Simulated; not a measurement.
# DyH2, a composed functional: a self-consistent calculation at fixed positions

Program: an electronic-structure code (development build), plane waves with its own PAW datasets. The cell matches entry 9009011 of the Crystallography Open Database, at 1.045 times its volume per atom.

## Input

Lengths are in Å, energies in eV and positions fractional. Keys for the starting density, mixing and convergence are left out.

```yaml
crystal:
  lattice:
    - [0.0, 2.638757, 2.638757]
    - [2.638757, 0.0, 2.638757]
    - [2.638757, 2.638757, 0.0]
  atoms:
    - { symbol: Dy, position: [0.0, 0.0, 0.0], spin: 5.0 }
    - { symbol: H, position: [0.25, 0.25, 0.25], spin: 0.0 }
    - { symbol: H, position: [0.75, 0.75, 0.75], spin: 0.0 }
kpoints:
  mp_grid: { grid: [4, 4, 4], shift: [0, 0, 0] }
magnetization:
  spin_polarized: true
scf:
  occupations: { method: fermi_dirac }
hamiltonian:
  pseudopotentials: { kind: paw }
  xc:
    exchange: hjs_pbesol
    correlation: pbesol
    exx: { coeff: 0.256, omega: 0.241 }
basis:
  ecutwfc: 420
```

## Result

The hybrid ran on the mesh above. Its free energy and density were then corrected to a 6×6×6 mesh, by adding the change that a PBEsol run showed between the two meshes.

- Free energy: -10560.4637 eV per cell, -3520.1546 eV per atom (its zero depends on the PAW datasets)
- Valence electrons: 22
- Spin: collinear
- Total spin moment of the cell: about 4.9 μB

Electrons near each atom are the smooth valence density's integral over a sphere (radii in Å: Dy 1.40, H 0.66). The spheres may overlap, only waves up to 11 Å⁻¹ are summed, and the values aren't ionic charges. The spin moments are the program's own, from other spheres that don't overlap.

| Atom | Electrons | Spin moment, μB |
|---|---|---|
| Dy 1 | 17.69 | 4.96 |
| H 2 | 0.68 | -0.01 |
| H 3 | 0.68 | -0.01 |

Long-wave Fourier components of the smooth valence density, as its integral over the cell times exp(-iG·r), in electrons:

| h k l | d, Å | Re | Im |
|---|---|---|---|
| 0 1 0 | 3.047 | 12.6 | 0.00 |
| 1 0 0 | 3.047 | 12.6 | 0.00 |
| 0 0 1 | 3.047 | 12.6 | 0.00 |
| 1 1 1 | 3.047 | 12.6 | 0.00 |
| 0 1 1 | 2.639 | 9.98 | 0.00 |
| 1 0 1 | 2.639 | 9.99 | 0.00 |
| 1 1 0 | 2.639 | 9.99 | 0.00 |
| 1 -1 0 | 1.866 | 8.64 | 0.00 |
| 0 1 -1 | 1.866 | 8.70 | 0.00 |
| 1 0 -1 | 1.866 | 8.64 | 0.00 |
| 1 1 2 | 1.866 | 8.64 | 0.00 |
| 1 2 1 | 1.866 | 8.64 | 0.00 |
| 2 1 1 | 1.866 | 8.66 | 0.00 |
| 0 2 1 | 1.591 | 6.04 | 0.00 |

This state isn't known to be the ground state. An open f shell has many self-consistent states, and a run often ends in a higher one.
